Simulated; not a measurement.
# K2F6RhRu, PBE: a self-consistent calculation at fixed positions

Program: an electronic-structure code (development build), plane waves with its own PAW datasets. The cell is a known structure type with other elements put in, at an estimated volume. It was generated, and needn't be a real material.

## Input

Lengths are in Å, energies in eV and positions fractional. Keys for the starting density, mixing and convergence are left out.

```yaml
crystal:
  lattice:
    - [0.0, 4.101763, 4.101763]
    - [4.101763, 0.0, 4.101763]
    - [4.101763, 4.101763, 0.0]
  atoms:
    - { symbol: K, position: [0.25, 0.25, 0.25] }
    - { symbol: K, position: [0.75, 0.75, 0.75] }
    - { symbol: F, position: [0.762, 0.238, 0.238] }
    - { symbol: F, position: [0.238, 0.762, 0.238] }
    - { symbol: F, position: [0.238, 0.762, 0.762] }
    - { symbol: F, position: [0.762, 0.238, 0.762] }
    - { symbol: F, position: [0.238, 0.238, 0.762] }
    - { symbol: F, position: [0.762, 0.762, 0.238] }
    - { symbol: Rh, position: [0.0, 0.0, 0.0] }
    - { symbol: Ru, position: [0.5, 0.5, 0.5] }
kpoints:
  mp_grid: { grid: [4, 4, 4], shift: [0.0, 0.0, 0.0] }
magnetization:
  spin_polarized: false
scf:
  occupations: { method: fermi_dirac, width: 0.0265 }
  lower_state_search: "off"
hamiltonian:
  pseudopotentials: { kind: paw }
  xc: pbe
basis:
  ecutwfc: 420
```

## Result

- Free energy: -20206.5950 eV per cell, -2020.6595 eV per atom (its zero depends on the PAW datasets)
- Energy extrapolated to zero smearing: -20206.5815 eV per cell
- Valence electrons: 93
- k-points at the start of the run: 8
- Spin: not polarised

Electrons near each atom are the smooth valence density's integral over a sphere (radii in Å: K 1.40, F 0.96, Rh 1.40, Ru 1.40). The spheres may overlap, only waves up to 11 Å⁻¹ are summed, and the values aren't ionic charges.

| Atom | Electrons |
|---|---|
| K 1 | 7.84 |
| K 2 | 7.84 |
| F 3 | 6.75 |
| F 4 | 6.75 |
| F 5 | 6.75 |
| F 6 | 6.75 |
| F 7 | 6.75 |
| F 8 | 6.75 |
| Rh 9 | 16.99 |
| Ru 10 | 15.01 |

Long-wave Fourier components of the smooth valence density, as its integral over the cell times exp(-iG·r), in electrons:

| h k l | d, Å | Re | Im |
|---|---|---|---|
| 0 0 1 | 4.736 | 3.82 | 0.00 |
| 0 1 0 | 4.736 | 3.82 | 0.00 |
| 1 0 0 | 4.736 | 3.82 | 0.00 |
| 1 1 1 | 4.736 | 3.82 | 0.00 |
| 0 1 1 | 4.102 | 24.7 | 0.00 |
| 1 0 1 | 4.102 | 24.7 | 0.00 |
| 1 1 0 | 4.102 | 24.7 | 0.00 |
| 0 1 -1 | 2.900 | 19.0 | 0.00 |
| 1 0 -1 | 2.900 | 19.0 | 0.00 |
| 1 1 2 | 2.900 | 19.0 | 0.00 |
| 1 -1 0 | 2.900 | 19.0 | 0.00 |
| 1 2 1 | 2.900 | 19.0 | 0.00 |
| 2 1 1 | 2.900 | 19.0 | 0.00 |
| 0 1 2 | 2.474 | 0.22 | 0.00 |

This state isn't known to be the ground state.
